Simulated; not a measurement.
# Se6Si2Bi2, LDA: a self-consistent calculation at fixed positions

Program: an electronic-structure code (development build), plane waves with its own PAW datasets. The cell is a known structure type with other elements put in, at an estimated volume, with no exact symmetry. It was generated, and needn't be a real material.

## Input

Lengths are in Å, energies in eV and positions fractional. Keys for the starting density, mixing and convergence are left out.

```yaml
crystal:
  lattice:
    - [-2.66949661, -0.00670855, 6.64579449]
    - [6.20091715, 0.13584614, 0.18497886]
    - [1.89909606, 6.71847926, 3.46812103]
  atoms:
    - { symbol: Se, position: [0.082691, 0.099622, 0.861756] }
    - { symbol: Se, position: [0.93945, 0.46261, 0.13502] }
    - { symbol: Si, position: [0.722182, 0.800487, 0.051881] }
    - { symbol: Si, position: [0.773644, 0.355659, 0.946484] }
    - { symbol: Se, position: [0.518017, 0.964056, 0.10307] }
    - { symbol: Se, position: [0.625187, 0.562262, 0.895601] }
    - { symbol: Se, position: [0.697376, 0.576678, 0.330908] }
    - { symbol: Se, position: [0.030095, 0.41692, 0.665597] }
    - { symbol: Bi, position: [0.111246, 0.089846, 0.348747] }
    - { symbol: Bi, position: [0.471208, 0.937382, 0.646274] }
kpoints:
  mp_grid: { grid: [3, 4, 3], shift: [0.5, 0.0, 0.5] }
magnetization:
  spin_polarized: false
scf:
  occupations: { method: fermi_dirac, width: 0.0189 }
  lower_state_search: "off"
hamiltonian:
  pseudopotentials: { kind: paw }
  xc: lda
basis:
  ecutwfc: 420
```

## Result

- Free energy: -57684.7727 eV per cell, -5768.4773 eV per atom (its zero depends on the PAW datasets)
- Energy extrapolated to zero smearing: -57684.7673 eV per cell
- Valence electrons: 134
- k-points at the start of the run: 19
- Spin: not polarised

Electrons near each atom are the smooth valence density's integral over a sphere (radii in Å: Se 1.40, Si 1.40, Bi 1.40). The spheres may overlap, only waves up to 11 Å⁻¹ are summed, and the values aren't ionic charges.

| Atom | Electrons |
|---|---|
| Se 1 | 15.10 |
| Se 2 | 15.09 |
| Si 3 | 4.35 |
| Si 4 | 4.58 |
| Se 5 | 15.44 |
| Se 6 | 15.46 |
| Se 7 | 15.14 |
| Se 8 | 15.10 |
| Bi 9 | 12.62 |
| Bi 10 | 12.62 |

Long-wave Fourier components of the smooth valence density, as its integral over the cell times exp(-iG·r), in electrons:

| h k l | d, Å | Re | Im |
|---|---|---|---|
| 0 0 1 | 6.649 | 18.2 | -0.08 |
| 1 0 1 | 6.034 | 8.02 | 15.3 |
| 1 0 0 | 5.965 | 8.01 | 16.1 |
| 1 -1 0 | 5.422 | -0.46 | -0.90 |
| 0 1 1 | 5.420 | 4.44 | 3.83 |
| 0 1 0 | 5.246 | -5.64 | -4.79 |
| 1 -1 -1 | 4.265 | 14.2 | -0.95 |
| 1 -1 1 | 4.142 | -13.8 | -1.68 |
| 1 1 1 | 3.798 | -0.52 | -1.12 |
| 1 0 2 | 3.725 | -16.7 | 8.06 |
| 1 0 -1 | 3.676 | -16.9 | 7.86 |
| 0 1 2 | 3.604 | 7.89 | 1.66 |
| 0 1 -1 | 3.453 | -6.58 | -1.91 |
| 2 -1 0 | 3.373 | 18.6 | 7.90 |

This state isn't known to be the ground state.
